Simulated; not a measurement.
# NiAu2Cu, PBE: a self-consistent calculation at fixed positions

Program: an electronic-structure code (development build), plane waves with its own PAW datasets. The cell is a known structure type with other elements put in, at an estimated volume. It was generated, and needn't be a real material.

## Input

Lengths are in Å, energies in eV and positions fractional. Keys for the starting density, mixing and convergence are left out.

```yaml
crystal:
  lattice:
    - [1.741625, 3.016579, 0.0]
    - [-1.741625, 3.016579, 0.0]
    - [-1.741625, 1.005522, 6.568185]
  atoms:
    - { symbol: Ni, position: [0.5, 0.0, 0.5] }
    - { symbol: Au, position: [0.104, 0.792, 0.312] }
    - { symbol: Au, position: [0.896, 0.208, 0.688] }
    - { symbol: Cu, position: [0.0, 0.0, 0.0] }
kpoints:
  mp_grid: { grid: [6, 6, 3], shift: [0.0, 0.5, 0.0] }
magnetization:
  spin_polarized: false
scf:
  occupations: { method: fermi_dirac }
  lower_state_search: "off"
hamiltonian:
  pseudopotentials: { kind: paw }
  xc: pbe
basis:
  ecutwfc: 420
```

## Result

- Free energy: -38757.9150 eV per cell, -9689.4787 eV per atom (its zero depends on the PAW datasets)
- Energy extrapolated to zero smearing: -38757.8537 eV per cell
- Valence electrons: 75
- k-points at the start of the run: 33
- Spin: not polarised

Electrons near each atom are the smooth valence density's integral over a sphere (radii in Å: Ni 1.38, Au 1.40, Cu 1.40). The spheres may overlap, only waves up to 11 Å⁻¹ are summed, and the values aren't ionic charges.

| Atom | Electrons |
|---|---|
| Ni 1 | 18.32 |
| Au 2 | 18.29 |
| Au 3 | 18.29 |
| Cu 4 | 19.55 |

Long-wave Fourier components of the smooth valence density, as its integral over the cell times exp(-iG·r), in electrons:

| h k l | d, Å | Re | Im |
|---|---|---|---|
| 0 0 1 | 6.568 | -11.9 | 0.00 |
| 0 0 2 | 3.284 | 11.4 | 0.00 |
| 1 0 0 | 2.982 | 19.4 | 0.00 |
| 1 1 0 | 2.982 | 19.4 | 0.00 |
| 0 1 1 | 2.982 | 19.4 | 0.00 |
| 1 0 -1 | 2.884 | 33.5 | 0.00 |
| 1 1 1 | 2.884 | 33.5 | 0.00 |
| 0 1 0 | 2.884 | 33.5 | 0.00 |
| 1 0 1 | 2.573 | 8.70 | 0.00 |
| 1 1 -1 | 2.573 | 8.70 | 0.00 |
| 0 1 2 | 2.573 | 8.70 | 0.00 |
| 1 1 2 | 2.395 | -17.3 | 0.00 |
| 0 1 -1 | 2.395 | -17.3 | 0.00 |
| 1 0 -2 | 2.395 | -17.3 | 0.00 |

This state isn't known to be the ground state.
